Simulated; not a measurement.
# LiCoSe2Sn8, PBE: a self-consistent calculation at fixed positions

Program: an electronic-structure code (development build), plane waves with its own PAW datasets. The cell is a known structure type with other elements put in, at an estimated volume. It was generated, and needn't be a real material.

## Input

Lengths are in Å, energies in eV and positions fractional. Keys for the starting density, mixing and convergence are left out.

```yaml
crystal:
  lattice:
    - [5.12241098, 3.37614886, 0.0]
    - [5.12241098, -3.37614886, 0.0]
    - [0.38025699, 0.0, -8.92359964]
  atoms:
    - { symbol: Li, position: [0.0, 0.0, 0.5] }
    - { symbol: Co, position: [0.0, 0.0, 0.0], spin: 3.0 }
    - { symbol: Se, position: [0.3652, 0.3652, 0.77589] }
    - { symbol: Se, position: [0.6348, 0.6348, 0.22411] }
    - { symbol: Sn, position: [0.2362, 0.2362, 0.9565] }
    - { symbol: Sn, position: [0.7638, 0.7638, 0.0435] }
    - { symbol: Sn, position: [0.2862, 0.2862, 0.5754] }
    - { symbol: Sn, position: [0.7138, 0.7138, 0.4246] }
    - { symbol: Sn, position: [0.7285, 0.2359, 0.7952] }
    - { symbol: Sn, position: [0.7641, 0.2715, 0.2048] }
    - { symbol: Sn, position: [0.2715, 0.7641, 0.2048] }
    - { symbol: Sn, position: [0.2359, 0.7285, 0.7952] }
kpoints:
  mp_grid: { grid: [3, 3, 2], shift: [0.5, 0.5, 0.5] }
magnetization:
  spin_polarized: true
scf:
  occupations: { method: fermi_dirac }
hamiltonian:
  pseudopotentials: { kind: paw }
  xc: pbe
basis:
  ecutwfc: 420
```

## Result

- Free energy: -64431.5673 eV per cell, -5369.2973 eV per atom (its zero depends on the PAW datasets)
- Energy extrapolated to zero smearing: -64431.4461 eV per cell
- Valence electrons: 164
- k-points at the start of the run: 6
- Spin: collinear, with every site's spin moment under 0.01 μB

Electrons near each atom are the smooth valence density's integral over a sphere (radii in Å: Li 1.40, Co 1.39, Se 1.40, Sn 1.40). The spheres may overlap, only waves up to 11 Å⁻¹ are summed, and the values aren't ionic charges.

| Atom | Electrons |
|---|---|
| Li 1 | 2.45 |
| Co 2 | 17.11 |
| Se 3 | 17.35 |
| Se 4 | 17.35 |
| Sn 5 | 12.80 |
| Sn 6 | 12.80 |
| Sn 7 | 12.76 |
| Sn 8 | 12.76 |
| Sn 9 | 12.75 |
| Sn 10 | 12.75 |
| Sn 11 | 12.75 |
| Sn 12 | 12.75 |

Long-wave Fourier components of the smooth valence density, as its integral over the cell times exp(-iG·r), in electrons:

| h k l | d, Å | Re | Im |
|---|---|---|---|
| 0 0 1 | 8.924 | 34.9 | 0.00 |
| 0 1 0 | 5.636 | -4.90 | 0.00 |
| 1 0 0 | 5.636 | -4.90 | 0.00 |
| 1 1 0 | 5.118 | 15.8 | 0.00 |
| 0 1 1 | 4.817 | 51.4 | 0.00 |
| 1 0 1 | 4.817 | 51.4 | 0.00 |
| 0 1 -1 | 4.716 | -19.5 | 0.00 |
| 1 0 -1 | 4.716 | -19.5 | 0.00 |
| 1 1 1 | 4.523 | -17.5 | 0.00 |
| 0 0 2 | 4.462 | -13.0 | 0.00 |
| 1 1 -1 | 4.360 | 57.7 | 0.00 |
| 0 1 2 | 3.539 | 31.0 | 0.00 |
| 1 0 2 | 3.539 | 31.0 | 0.00 |
| 0 1 -2 | 3.459 | 29.2 | 0.00 |

This state isn't known to be the ground state.
